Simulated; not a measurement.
# C6NH7, a composed functional: a self-consistent calculation at fixed positions

Program: an electronic-structure code (development build), plane waves with its own PAW datasets. The system is an isolated atom, molecule or cluster in a periodic box.

## Input

Lengths are in Å, energies in eV and positions fractional. Keys for the starting density, mixing and convergence are left out.

```yaml
crystal:
  lattice:
    - [15.277416, 0.0, 0.0]
    - [0.0, 15.333514, 0.0]
    - [0.0, 0.0, 12.700572]
  atoms:
    - { symbol: C, position: [0.462363062, 0.546322327, 0.483066368] }
    - { symbol: C, position: [0.53005981, 0.59532808, 0.450735316] }
    - { symbol: C, position: [0.613921901, 0.553147446, 0.423165916] }
    - { symbol: "N", position: [0.612448871, 0.457297702, 0.419064679] }
    - { symbol: C, position: [0.541718506, 0.414277707, 0.441076635] }
    - { symbol: C, position: [0.46749881, 0.457513255, 0.475617564] }
    - { symbol: C, position: [0.377622568, 0.403825218, 0.512862603] }
    - { symbol: H, position: [0.400738179, 0.573766752, 0.501733818] }
    - { symbol: H, position: [0.530531633, 0.665217485, 0.442644453] }
    - { symbol: H, position: [0.663988188, 0.584181104, 0.404185902] }
    - { symbol: H, position: [0.549991776, 0.337393002, 0.443208552] }
    - { symbol: H, position: [0.336011812, 0.418768395, 0.462182794] }
    - { symbol: H, position: [0.399081458, 0.334782515, 0.502120923] }
    - { symbol: H, position: [0.36239461, 0.416974243, 0.595814098] }
kpoints:
  mp_grid: { grid: [1, 1, 1], shift: [0.0, 0.0, 0.0] }
magnetization:
  spin_polarized: false
scf:
  occupations: { method: gaussian, width: 0.0254 }
  lower_state_search: "off"
hamiltonian:
  pseudopotentials: { kind: paw }
  xc: { exchange: { pbe: 0.85, rpbe: 0.15 }, correlation: pbe }
basis:
  ecutwfc: 420
```

## Result

- Free energy: -2000.3975 eV per cell, -142.8855 eV per atom (its zero depends on the PAW datasets)
- Energy extrapolated to zero smearing: -2000.3975 eV per cell
- Valence electrons: 36
- k-points at the start of the run: 1
- Spin: not polarised

Electrons near each atom are the smooth valence density's integral over a sphere (radii in Å: C 1.06, N 1.02, H 0.66). The spheres may overlap, only waves up to 11 Å⁻¹ are summed, and the values aren't ionic charges.

| Atom | Electrons |
|---|---|
| C 1 | 4.88 |
| C 2 | 4.66 |
| C 3 | 4.56 |
| N 4 | 5.34 |
| C 5 | 4.87 |
| C 6 | 4.63 |
| C 7 | 4.61 |
| H 8 | 0.91 |
| H 9 | 0.89 |
| H 10 | 1.10 |
| H 11 | 0.77 |
| H 12 | 1.10 |
| H 13 | 0.85 |
| H 14 | 0.86 |

Long-wave Fourier components of the smooth valence density, as its integral over the cell times exp(-iG·r), in electrons:

| h k l | d, Å | Re | Im |
|---|---|---|---|
| 0 1 0 | 15.334 | -30.8 | -2.92 |
| 1 0 0 | 15.277 | -29.9 | 1.80 |
| 0 0 1 | 12.701 | -32.8 | -8.37 |
| 1 1 0 | 10.822 | 22.9 | -0.09 |
| 1 -1 0 | 10.822 | 28.1 | -3.89 |
| 0 1 1 | 9.781 | 28.5 | 10.1 |
| 0 1 -1 | 9.781 | 27.6 | -4.56 |
| 1 0 1 | 9.767 | 31.5 | 6.05 |
| 1 0 -1 | 9.767 | 23.2 | -7.92 |
| 1 1 1 | 8.238 | -24.8 | -6.82 |
| 1 1 -1 | 8.238 | -17.0 | 5.64 |
| 1 -1 1 | 8.238 | -29.2 | -2.90 |
| 1 -1 -1 | 8.238 | -22.4 | 8.85 |
| 0 2 0 | 7.667 | 18.3 | 4.25 |

This state isn't known to be the ground state.
